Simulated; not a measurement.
# ReO6Sr2Zn, PBE: a self-consistent calculation at fixed positions

Program: an electronic-structure code (development build), plane waves with its own PAW datasets. The cell is strained, with displaced atoms. It was generated, and needn't be a real material.

## Input

Lengths are in Å, energies in eV and positions fractional. Keys for the starting density, mixing and convergence are left out.

```yaml
crystal:
  lattice:
    - [0.030159, 5.520884, 0.065906]
    - [5.629972, 0.030159, 0.023759]
    - [2.813018, 2.728233, -4.083657]
  atoms:
    - { symbol: Re, position: [0.50734, 0.495818, 0.98684] }
    - { symbol: O, position: [0.245341, 0.233821, 0.509675] }
    - { symbol: O, position: [0.81962, 0.755479, 0.52028] }
    - { symbol: O, position: [0.264131, 0.276429, 0.000212] }
    - { symbol: O, position: [0.292201, 0.722579, 0.053197] }
    - { symbol: O, position: [0.775947, 0.730873, 0.974049] }
    - { symbol: O, position: [0.671357, 0.245816, 0.985818] }
    - { symbol: Sr, position: [0.750565, 0.267727, 0.492934] }
    - { symbol: Sr, position: [0.252845, 0.741399, 0.504456] }
    - { symbol: Zn, position: [0.997555, 0.002005, 0.001242] }
kpoints:
  mp_grid: { grid: [4, 4, 4], shift: [0.5, 0.0, 0.5] }
magnetization:
  spin_polarized: false
scf:
  occupations: { method: fermi_dirac }
  lower_state_search: "off"
hamiltonian:
  pseudopotentials: { kind: paw }
  xc: pbe
basis:
  ecutwfc: 420
```

## Result

- Free energy: -24683.9647 eV per cell, -2468.3965 eV per atom (its zero depends on the PAW datasets)
- Energy extrapolated to zero smearing: -24683.9021 eV per cell
- Valence electrons: 83
- k-points at the start of the run: 32
- Spin: not polarised

Electrons near each atom are the smooth valence density's integral over a sphere (radii in Å: Re 1.40, O 0.95, Sr 1.40, Zn 1.40). The spheres may overlap, only waves up to 11 Å⁻¹ are summed, and the values aren't ionic charges.

| Atom | Electrons |
|---|---|
| Re 1 | 15.60 |
| O 2 | 5.65 |
| O 3 | 5.70 |
| O 4 | 5.84 |
| O 5 | 5.80 |
| O 6 | 5.73 |
| O 7 | 5.96 |
| Sr 8 | 8.01 |
| Sr 9 | 8.08 |
| Zn 10 | 11.37 |

Long-wave Fourier components of the smooth valence density, as its integral over the cell times exp(-iG·r), in electrons:

| h k l | d, Å | Re | Im |
|---|---|---|---|
| 0 1 0 | 4.669 | -3.84 | -0.31 |
| 1 0 0 | 4.639 | -2.23 | -0.41 |
| 0 1 1 | 4.633 | -2.41 | -1.41 |
| 1 0 1 | 4.540 | -9.59 | 0.67 |
| 0 0 1 | 4.128 | 17.4 | 1.27 |
| 1 1 1 | 3.962 | 15.5 | -0.09 |
| 1 -1 0 | 3.920 | 18.3 | -4.28 |
| 1 1 0 | 2.891 | 16.0 | 4.05 |
| 1 -1 -1 | 2.858 | 15.8 | -2.26 |
| 1 -1 1 | 2.827 | 17.9 | 3.81 |
| 1 1 2 | 2.827 | 14.6 | 3.35 |
| 0 2 1 | 2.815 | 15.9 | -0.83 |
| 2 0 1 | 2.760 | 17.0 | -2.68 |
| 1 0 -1 | 2.486 | -1.04 | 0.74 |

This state isn't known to be the ground state.
